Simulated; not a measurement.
# Si7Hf4, r2SCAN: a self-consistent calculation at fixed positions

Program: an electronic-structure code (development build), plane waves with its own PAW datasets. The cell is a crystal's, with a point defect. It was generated, and needn't be a real material.

## Input

Lengths are in Å, energies in eV and positions fractional. Keys for the starting density, mixing and convergence are left out.

```yaml
crystal:
  lattice:
    - [3.670718, -0.077066, 0.009372]
    - [1.988252, -7.209798, -0.00415]
    - [-0.018585, -0.008832, -7.131973]
  atoms:
    - { symbol: Si, position: [0.430866, 0.106771, 0.385673] }
    - { symbol: Si, position: [0.412963, 0.117512, 0.906401] }
    - { symbol: Si, position: [0.553288, 0.864877, 0.123258] }
    - { symbol: Si, position: [0.555393, 0.880796, 0.643924] }
    - { symbol: Hf, position: [0.061343, 0.760452, 0.36925] }
    - { symbol: Hf, position: [0.01398, 0.816781, 0.86589] }
    - { symbol: Hf, position: [0.850917, 0.25604, 0.106022] }
    - { symbol: Hf, position: [0.853053, 0.22382, 0.585901] }
    - { symbol: Si, position: [0.814874, 0.46511, 0.837099] }
    - { symbol: Si, position: [0.268488, 0.526706, 0.121642] }
    - { symbol: Si, position: [0.243255, 0.52649, 0.628131] }
kpoints:
  mp_grid: { grid: [5, 3, 3], shift: [0.5, 0.0, 0.0] }
magnetization:
  spin_polarized: false
scf:
  occupations: { method: fermi_dirac }
  lower_state_search: "off"
hamiltonian:
  pseudopotentials: { kind: paw }
  xc: r2scan
basis:
  ecutwfc: 500
```

## Result

- Free energy: -67405.7793 eV per cell, -6127.7981 eV per atom (its zero depends on the PAW datasets)
- Energy extrapolated to zero smearing: -67405.7119 eV per cell
- Valence electrons: 132
- k-points at the start of the run: 23
- Spin: not polarised

Electrons near each atom are the smooth valence density's integral over a sphere (radii in Å: Si 1.40, Hf 1.40). The spheres may overlap, only waves up to 11 Å⁻¹ are summed, and the values aren't ionic charges.

| Atom | Electrons |
|---|---|
| Si 1 | 3.73 |
| Si 2 | 3.74 |
| Si 3 | 3.73 |
| Si 4 | 3.86 |
| Hf 5 | 24.24 |
| Hf 6 | 24.48 |
| Hf 7 | 24.31 |
| Hf 8 | 24.20 |
| Si 9 | 3.74 |
| Si 10 | 3.54 |
| Si 11 | 3.66 |

Long-wave Fourier components of the smooth valence density, as its integral over the cell times exp(-iG·r), in electrons:

| h k l | d, Å | Re | Im |
|---|---|---|---|
| 0 1 0 | 7.167 | 14.2 | -0.95 |
| 0 0 1 | 7.132 | 0.27 | 0.64 |
| 0 1 1 | 5.062 | -1.06 | 5.44 |
| 0 1 -1 | 5.048 | 1.06 | -6.38 |
| 1 1 0 | 3.590 | 44.2 | 14.4 |
| 0 2 0 | 3.583 | -64.7 | 11.8 |
| 0 0 2 | 3.566 | 9.89 | 0.75 |
| 1 0 0 | 3.518 | 54.5 | 19.7 |
| 1 1 -1 | 3.213 | -0.77 | -3.05 |
| 0 2 1 | 3.205 | -0.38 | 21.4 |
| 1 1 1 | 3.201 | -3.70 | -3.24 |
| 0 2 -1 | 3.198 | 10.3 | 6.43 |
| 0 1 2 | 3.196 | -62.5 | -8.40 |
| 0 1 -2 | 3.189 | 64.9 | -24.7 |

This state isn't known to be the ground state.
